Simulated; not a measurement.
# VF3K, a composed functional: a self-consistent calculation at fixed positions

Program: an electronic-structure code (development build), plane waves with its own PAW datasets. The cell is strained, with displaced atoms. It was generated, and needn't be a real material.

## Input

Lengths are in Å, energies in eV and positions fractional. Keys for the starting density, mixing and convergence are left out.

```yaml
crystal:
  lattice:
    - [4.09668, 0.049762, 0.013949]
    - [0.049762, 4.168536, -0.011608]
    - [0.013949, -0.011608, 4.262592]
  atoms:
    - { symbol: V, position: [0.507632, 0.524809, 0.512229], spin: 2.0 }
    - { symbol: F, position: [0.5093, 0.473148, 0.998902], spin: 0.0 }
    - { symbol: F, position: [0.966211, 0.532079, 0.542846], spin: 0.0 }
    - { symbol: F, position: [0.483223, 0.975266, 0.515776], spin: 0.0 }
    - { symbol: K, position: [0.022915, 0.020519, 0.003163], spin: 0.0 }
kpoints:
  mp_grid: { grid: [3, 3, 3], shift: [0, 0, 0] }
magnetization:
  spin_polarized: true
scf:
  occupations: { method: fermi_dirac }
hamiltonian:
  pseudopotentials: { kind: paw }
  xc: { preset: r2scan0, exx: 0.332 }
basis:
  ecutwfc: 500
```

## Result

The hybrid ran on the mesh above. Its free energy and density were then corrected to a 5×4×4 mesh, by adding the change that an r2SCAN run showed between the two meshes.

- Free energy: -6892.4131 eV per cell, -1378.4826 eV per atom (its zero depends on the PAW datasets)
- Valence electrons: 43
- k-points at the start of the run: 14
- Spin: collinear
- Total spin moment of the cell: about 3.0 μB

Electrons near each atom are the smooth valence density's integral over a sphere (radii in Å: V 1.40, F 0.96, K 1.40). The spheres may overlap, only waves up to 11 Å⁻¹ are summed, and the values aren't ionic charges. The spin moments are the program's own, from other spheres that don't overlap.

| Atom | Electrons | Spin moment, μB |
|---|---|---|
| V 1 | 12.50 | 2.12 |
| F 2 | 6.78 | 0.02 |
| F 3 | 6.83 | 0.03 |
| F 4 | 6.82 | 0.03 |
| K 5 | 7.81 | 0.00 |

Long-wave Fourier components of the smooth valence density, as its integral over the cell times exp(-iG·r), in electrons:

| h k l | d, Å | Re | Im |
|---|---|---|---|
| 0 0 1 | 4.263 | -9.67 | 3.02 |
| 0 1 0 | 4.168 | -9.70 | 1.91 |
| 1 0 0 | 4.096 | -10.0 | 0.60 |
| 0 1 -1 | 2.988 | 8.03 | -3.15 |
| 0 1 1 | 2.972 | 7.00 | -6.49 |
| 1 0 1 | 2.963 | 7.67 | -1.22 |
| 1 1 0 | 2.957 | 7.55 | -3.92 |
| 1 0 -1 | 2.943 | 8.21 | -1.46 |
| 1 -1 0 | 2.887 | 7.87 | -2.35 |
| 1 1 1 | 2.431 | 11.2 | 0.97 |
| 1 1 -1 | 2.429 | 10.8 | 3.49 |
| 1 -1 1 | 2.400 | 11.0 | -1.44 |
| 1 -1 -1 | 2.381 | 10.1 | 0.86 |
| 0 0 2 | 2.131 | 21.8 | -4.08 |

This state isn't known to be the ground state. A hybrid can settle in a wrong state on a partly filled d or f shell, so these values are doubtful.
